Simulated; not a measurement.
# Si4Ir4Er4, PBE: a self-consistent calculation at fixed positions

Program: an electronic-structure code (development build), plane waves with its own PAW datasets. The cell matches entry 1526727 of the Crystallography Open Database, at 1.040 times its volume per atom.

## Input

Lengths are in Å, energies in eV and positions fractional. Keys for the starting density, mixing and convergence are left out.

```yaml
crystal:
  lattice:
    - [6.824447, 0.0, 0.0]
    - [0.0, 4.214766, 0.0]
    - [0.0, 0.0, 7.543493]
  atoms:
    - { symbol: Si, position: [0.255, 0.25, 0.3733] }
    - { symbol: Si, position: [0.245, 0.75, 0.8733] }
    - { symbol: Si, position: [0.755, 0.25, 0.1267] }
    - { symbol: Si, position: [0.745, 0.75, 0.6267] }
    - { symbol: Ir, position: [0.155, 0.25, 0.0709] }
    - { symbol: Ir, position: [0.345, 0.75, 0.5709] }
    - { symbol: Ir, position: [0.655, 0.25, 0.4291] }
    - { symbol: Ir, position: [0.845, 0.75, 0.9291] }
    - { symbol: Er, position: [0.0099, 0.25, 0.6884] }
    - { symbol: Er, position: [0.4901, 0.75, 0.1884] }
    - { symbol: Er, position: [0.5099, 0.25, 0.8116] }
    - { symbol: Er, position: [0.9901, 0.75, 0.3116] }
kpoints:
  mp_grid: { grid: [3, 4, 3], shift: [0.0, 0.0, 0.0] }
magnetization:
  spin_polarized: false
scf:
  occupations: { method: fermi_dirac }
  lower_state_search: "off"
hamiltonian:
  pseudopotentials: { kind: paw }
  xc: pbe
basis:
  ecutwfc: 420
```

## Result

- Free energy: -98638.2131 eV per cell, -8219.8511 eV per atom (its zero depends on the PAW datasets)
- Energy extrapolated to zero smearing: -98637.1188 eV per cell
- Valence electrons: 172
- k-points at the start of the run: 12
- Spin: not polarised

Electrons near each atom are the smooth valence density's integral over a sphere (radii in Å: Si 1.40, Ir 1.40, Er 1.40). The spheres may overlap, only waves up to 11 Å⁻¹ are summed, and the values aren't ionic charges.

| Atom | Electrons |
|---|---|
| Si 1 | 3.59 |
| Si 2 | 3.59 |
| Si 3 | 3.59 |
| Si 4 | 3.59 |
| Ir 5 | 15.99 |
| Ir 6 | 15.99 |
| Ir 7 | 15.99 |
| Ir 8 | 15.99 |
| Er 9 | 20.14 |
| Er 10 | 20.14 |
| Er 11 | 20.14 |
| Er 12 | 20.14 |

Long-wave Fourier components of the smooth valence density, as its integral over the cell times exp(-iG·r), in electrons:

| h k l | d, Å | Re | Im |
|---|---|---|---|
| 1 0 1 | 5.061 | 0.53 | 0.00 |
| 1 0 -1 | 5.061 | 0.53 | 0.00 |
| 0 0 2 | 3.772 | -17.4 | 0.00 |
| 0 1 1 | 3.679 | 35.2 | 0.00 |
| 0 1 -1 | 3.679 | -35.2 | 0.00 |
| 2 0 0 | 3.412 | 39.8 | 0.00 |
| 1 0 2 | 3.301 | -25.3 | 0.00 |
| 1 0 -2 | 3.301 | 25.3 | 0.00 |
| 1 1 1 | 3.239 | -26.9 | 0.00 |
| 1 1 -1 | 3.239 | -26.9 | 0.00 |
| 1 -1 1 | 3.239 | 26.9 | 0.00 |
| 1 -1 -1 | 3.239 | 26.9 | 0.00 |
| 2 0 1 | 3.109 | -9.57 | 0.00 |
| 2 0 -1 | 3.109 | 9.57 | 0.00 |

This state isn't known to be the ground state.
